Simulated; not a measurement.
# IrTb2Si4In6, PBE: a self-consistent calculation at fixed positions

Program: an electronic-structure code (development build), plane waves with its own PAW datasets. The cell is disordered. It was generated, and needn't be a real material.

## Input

Lengths are in Å, energies in eV and positions fractional. Keys for the starting density, mixing and convergence are left out.

```yaml
crystal:
  lattice:
    - [6.955094, 0.876345, 1.06174]
    - [-0.531949, 7.75308, 0.019625]
    - [-0.068254, 0.185408, 6.677808]
  atoms:
    - { symbol: Ir, position: [0.182265, 0.274494, 0.582101] }
    - { symbol: Tb, position: [0.726201, 0.603593, 0.401624] }
    - { symbol: Tb, position: [0.300118, 0.883669, 0.359988] }
    - { symbol: Si, position: [0.014098, 0.50917, 0.013126] }
    - { symbol: Si, position: [0.067141, 0.624398, 0.646992] }
    - { symbol: In, position: [0.594866, 0.199013, 0.406405] }
    - { symbol: In, position: [0.885008, 0.006179, 0.630839] }
    - { symbol: In, position: [0.581653, 0.078255, 0.980908] }
    - { symbol: In, position: [0.346432, 0.469525, 0.202485] }
    - { symbol: Si, position: [0.759876, 0.741633, 0.911385] }
    - { symbol: Si, position: [0.872777, 0.958038, 0.211747] }
    - { symbol: In, position: [0.158043, 0.169025, 0.021839] }
    - { symbol: In, position: [0.373919, 0.736571, 0.840586] }
kpoints:
  mp_grid: { grid: [3, 3, 3], shift: [0.5, 0.0, 0.5] }
magnetization:
  spin_polarized: false
scf:
  occupations: { method: fermi_dirac }
  lower_state_search: "off"
hamiltonian:
  pseudopotentials: { kind: paw }
  xc: pbe
basis:
  ecutwfc: 420
```

## Result

- Free energy: -67940.0125 eV per cell, -5226.1548 eV per atom (its zero depends on the PAW datasets)
- Energy extrapolated to zero smearing: -67939.0678 eV per cell
- Valence electrons: 149
- k-points at the start of the run: 14
- Spin: not polarised

Electrons near each atom are the smooth valence density's integral over a sphere (radii in Å: Ir 1.40, Tb 1.40, Si 1.40, In 1.40). The spheres may overlap, only waves up to 11 Å⁻¹ are summed, and the values aren't ionic charges.

| Atom | Electrons |
|---|---|
| Ir 1 | 15.56 |
| Tb 2 | 16.78 |
| Tb 3 | 16.81 |
| Si 4 | 3.06 |
| Si 5 | 3.08 |
| In 6 | 11.44 |
| In 7 | 11.42 |
| In 8 | 11.44 |
| In 9 | 11.41 |
| Si 10 | 3.06 |
| Si 11 | 3.04 |
| In 12 | 11.40 |
| In 13 | 11.38 |

Long-wave Fourier components of the smooth valence density, as its integral over the cell times exp(-iG·r), in electrons:

| h k l | d, Å | Re | Im |
|---|---|---|---|
| 0 1 0 | 7.757 | 13.1 | -4.83 |
| 1 0 0 | 7.007 | -12.2 | -17.1 |
| 0 0 1 | 6.610 | -18.1 | -13.7 |
| 1 1 0 | 5.342 | -6.98 | -7.27 |
| 1 0 1 | 5.189 | -6.14 | 7.54 |
| 0 1 1 | 5.090 | 5.97 | 7.70 |
| 1 -1 0 | 5.069 | 9.20 | 6.32 |
| 0 1 -1 | 4.975 | 2.75 | -9.86 |
| 1 0 -1 | 4.501 | -5.06 | -23.5 |
| 1 1 1 | 4.432 | -5.59 | 5.54 |
| 1 -1 1 | 4.204 | -29.1 | 16.0 |
| 1 1 -1 | 3.924 | 1.48 | 10.3 |
| 0 2 0 | 3.878 | -3.54 | -16.9 |
| 1 -1 -1 | 3.863 | 11.9 | 11.6 |

This state isn't known to be the ground state.
